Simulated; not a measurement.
# Sr2Sn2H2Ga2, PBE: a self-consistent calculation at fixed positions

Program: an electronic-structure code (development build), plane waves with its own PAW datasets. The cell is strained, with displaced atoms. It was generated, and needn't be a real material.

## Input

Lengths are in Å, energies in eV and positions fractional. Keys for the starting density, mixing and convergence are left out.

```yaml
crystal:
  lattice:
    - [6.909881, 4.02471, -0.055111]
    - [-2.24954, 3.931606, -0.017214]
    - [-0.021943, -0.035686, 5.296823]
  atoms:
    - { symbol: Sr, position: [0.001965, 0.012636, 0.000889] }
    - { symbol: Sr, position: [0.498768, 0.518369, 0.99449] }
    - { symbol: Sn, position: [0.179066, 0.507316, 0.450081] }
    - { symbol: Sn, position: [0.666938, 0.997499, 0.453925] }
    - { symbol: H, position: [0.326909, 0.003601, 0.93474] }
    - { symbol: H, position: [0.838265, 0.474644, 0.927699] }
    - { symbol: Ga, position: [0.344123, 0.010447, 0.601393] }
    - { symbol: Ga, position: [0.835963, 0.508326, 0.610979] }
kpoints:
  mp_grid: { grid: [3, 4, 4], shift: [0.5, 0.5, 0.5] }
magnetization:
  spin_polarized: false
scf:
  occupations: { method: fermi_dirac }
  lower_state_search: "off"
hamiltonian:
  pseudopotentials: { kind: paw }
  xc: pbe
basis:
  ecutwfc: 420
```

## Result

- Free energy: -26738.1701 eV per cell, -3342.2713 eV per atom (its zero depends on the PAW datasets)
- Energy extrapolated to zero smearing: -26738.1694 eV per cell
- Valence electrons: 76
- k-points at the start of the run: 24
- Spin: not polarised

Electrons near each atom are the smooth valence density's integral over a sphere (radii in Å: Sr 1.40, Sn 1.40, H 0.66, Ga 1.40). The spheres may overlap, only waves up to 11 Å⁻¹ are summed, and the values aren't ionic charges.

| Atom | Electrons |
|---|---|
| Sr 1 | 7.98 |
| Sr 2 | 7.98 |
| Sn 3 | 12.29 |
| Sn 4 | 12.31 |
| H 5 | 0.65 |
| H 6 | 0.67 |
| Ga 7 | 12.06 |
| Ga 8 | 12.05 |

Long-wave Fourier components of the smooth valence density, as its integral over the cell times exp(-iG·r), in electrons:

| h k l | d, Å | Re | Im |
|---|---|---|---|
| 1 0 0 | 7.996 | -1.33 | -0.34 |
| 0 0 1 | 5.296 | -23.5 | 8.15 |
| 0 1 0 | 4.529 | 0.03 | 0.60 |
| 1 0 -1 | 4.444 | 2.30 | 0.35 |
| 1 0 1 | 4.388 | 0.37 | 0.06 |
| 2 0 0 | 3.998 | -9.03 | 3.54 |
| 1 1 0 | 3.954 | -9.95 | -1.58 |
| 1 -1 0 | 3.928 | -8.66 | -0.67 |
| 0 1 -1 | 3.455 | -0.65 | 0.14 |
| 0 1 1 | 3.430 | -0.12 | -0.84 |
| 2 0 -1 | 3.212 | 40.1 | 3.43 |
| 1 1 -1 | 3.189 | 10.6 | -0.30 |
| 2 0 1 | 3.170 | 9.31 | -0.94 |
| 1 -1 -1 | 3.155 | 8.73 | 1.70 |

This state isn't known to be the ground state.
